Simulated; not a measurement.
# Sn4Sb4, r2SCAN0: a self-consistent calculation at fixed positions

Program: an electronic-structure code (development build), plane waves with its own PAW datasets. The cell is strained, with displaced atoms. It was generated, and needn't be a real material.

## Input

Lengths are in Å, energies in eV and positions fractional. Keys for the starting density, mixing and convergence are left out.

```yaml
crystal:
  lattice:
    - [6.09696, -0.009788, -0.101265]
    - [0.05619, 6.251671, 0.034775]
    - [-0.035381, 0.102685, 6.166395]
  atoms:
    - { symbol: Sn, position: [0.013855, 0.001295, 0.976891] }
    - { symbol: Sn, position: [0.505841, 0.489131, 0.977055] }
    - { symbol: Sn, position: [0.00511, 0.48723, 0.480392] }
    - { symbol: Sn, position: [0.517519, 0.994787, 0.503404] }
    - { symbol: Sb, position: [0.51212, 0.508848, 0.508475] }
    - { symbol: Sb, position: [0.998978, 0.026107, 0.499071] }
    - { symbol: Sb, position: [0.493725, 0.010102, 0.025587] }
    - { symbol: Sb, position: [0.021629, 0.507019, 0.004798] }
kpoints:
  mp_grid: { grid: [2, 2, 2], shift: [0, 0, 0] }
magnetization:
  spin_polarized: false
scf:
  occupations: { method: gaussian, width: 0.0817 }
hamiltonian:
  pseudopotentials: { kind: paw }
  xc: r2scan0
basis:
  ecutwfc: 500
```

## Result

The hybrid ran on the mesh above. Its free energy and density were then corrected to a 3×3×3 mesh, by adding the change that an r2SCAN run showed between the two meshes.

- Free energy: -50149.6300 eV per cell, -6268.7038 eV per atom (its zero depends on the PAW datasets)
- Valence electrons: 116
- k-points at the start of the run: 8
- Spin: not polarised

Electrons near each atom are the smooth valence density's integral over a sphere (radii in Å: Sn 1.40, Sb 1.40). The spheres may overlap, only waves up to 11 Å⁻¹ are summed, and the values aren't ionic charges.

| Atom | Electrons |
|---|---|
| Sn 1 | 12.11 |
| Sn 2 | 12.13 |
| Sn 3 | 12.14 |
| Sn 4 | 12.12 |
| Sb 5 | 13.07 |
| Sb 6 | 13.10 |
| Sb 7 | 13.08 |
| Sb 8 | 13.07 |

Long-wave Fourier components of the smooth valence density, as the integral over the cell of the density times exp(-iG·r), in electrons:

| h k l | d, Å | Re | Im |
|---|---|---|---|
| 0 1 0 | 6.250 | -0.09 | -3.13 |
| 0 0 1 | 6.164 | -0.32 | 0.39 |
| 1 0 0 | 6.096 | -0.04 | -0.86 |
| 0 1 1 | 4.439 | -0.25 | 0.12 |
| 1 0 -1 | 4.384 | 0.09 | -3.55 |
| 1 1 0 | 4.381 | -0.07 | -1.31 |
| 1 -1 0 | 4.347 | 0.02 | 2.29 |
| 0 1 -1 | 4.341 | 0.02 | 1.33 |
| 1 0 1 | 4.287 | -0.18 | -4.87 |
| 1 -1 -1 | 3.607 | -3.70 | -11.7 |
| 1 1 -1 | 3.572 | -3.36 | -1.91 |
| 1 1 1 | 3.570 | -2.97 | 10.1 |
| 1 -1 1 | 3.501 | -3.13 | 0.35 |
| 0 2 0 | 3.125 | 69.3 | -3.06 |

This state isn't known to be the ground state.
